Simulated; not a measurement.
# Cu4NiSi2S7, r2SCAN: a self-consistent calculation at fixed positions

Program: an electronic-structure code (development build), plane waves with its own PAW datasets. The cell is a slab in vacuum. It was generated, and needn't be a real material.

## Input

Lengths are in Å, energies in eV and positions fractional. Keys for the starting density, mixing and convergence are left out.

```yaml
crystal:
  lattice:
    - [6.545909, 0.0, 0.0]
    - [-1.042148, -9.861127, 0.0]
    - [0.0, 0.0, 11.385193]
  atoms:
    - { symbol: Cu, position: [0.337674, 0.924768, 0.053537] }
    - { symbol: Cu, position: [0.410473, 0.284101, 0.16467] }
    - { symbol: Ni, position: [0.87443, 0.083282, 0.114752] }
    - { symbol: Cu, position: [0.994887, 0.811237, 0.309472] }
    - { symbol: Cu, position: [0.512949, 0.645706, 0.276647] }
    - { symbol: Si, position: [0.86285, 0.739606, 0.002559] }
    - { symbol: Si, position: [0.986035, 0.473968, 0.219835] }
    - { symbol: S, position: [0.518534, 0.708677, 0.092243] }
    - { symbol: S, position: [0.131294, 0.628407, 0.343219] }
    - { symbol: S, position: [0.012311, 0.862668, 0.137629] }
    - { symbol: S, position: [0.635211, 0.455472, 0.281585] }
    - { symbol: S, position: [0.565277, 0.070108, 0.194019] }
    - { symbol: S, position: [0.091383, 0.265951, 0.237291] }
    - { symbol: S, position: [0.956439, 0.515959, 0.047903] }
kpoints:
  mp_grid: { grid: [3, 2, 1], shift: [0.5, 0.0, 0.0] }
magnetization:
  spin_polarized: false
scf:
  occupations: { method: fermi_dirac }
  lower_state_search: "off"
hamiltonian:
  pseudopotentials: { kind: paw }
  xc: r2scan
basis:
  ecutwfc: 500
```

## Result

- Free energy: -39986.0780 eV per cell, -2856.1484 eV per atom (its zero depends on the PAW datasets)
- Energy extrapolated to zero smearing: -39985.8678 eV per cell
- Valence electrons: 144
- k-points at the start of the run: 4
- Spin: not polarised

Electrons near each atom are the smooth valence density's integral over a sphere (radii in Å: Cu 1.40, Ni 1.38, Si 1.40, S 1.32). The spheres may overlap, only waves up to 11 Å⁻¹ are summed, and the values aren't ionic charges.

| Atom | Electrons |
|---|---|
| Cu 1 | 18.14 |
| Cu 2 | 18.29 |
| Ni 3 | 17.22 |
| Cu 4 | 18.74 |
| Cu 5 | 18.57 |
| Si 6 | 3.18 |
| Si 7 | 3.72 |
| S 8 | 5.25 |
| S 9 | 5.42 |
| S 10 | 5.68 |
| S 11 | 5.34 |
| S 12 | 5.20 |
| S 13 | 5.31 |
| S 14 | 5.45 |

Long-wave Fourier components of the smooth valence density, as its integral over the cell times exp(-iG·r), in electrons:

| h k l | d, Å | Re | Im |
|---|---|---|---|
| 0 0 1 | 11.385 | 46.6 | -103 |
| 0 1 0 | 9.861 | 11.3 | 20.9 |
| 0 1 1 | 7.454 | 34.9 | -8.96 |
| 0 1 -1 | 7.454 | 12.0 | -8.02 |
| 1 0 0 | 6.510 | -3.17 | -7.20 |
| 1 -1 0 | 5.716 | 14.1 | -11.5 |
| 0 0 2 | 5.693 | -31.2 | -35.5 |
| 1 0 1 | 5.651 | -10.3 | -0.54 |
| 1 0 -1 | 5.651 | -4.71 | -9.71 |
| 1 1 0 | 5.188 | 16.8 | 5.81 |
| 1 -1 1 | 5.108 | -13.9 | -21.3 |
| 1 -1 -1 | 5.108 | -1.72 | 20.8 |
| 0 2 0 | 4.931 | -12.3 | -0.66 |
| 0 1 2 | 4.930 | -9.47 | -26.0 |

This state isn't known to be the ground state.
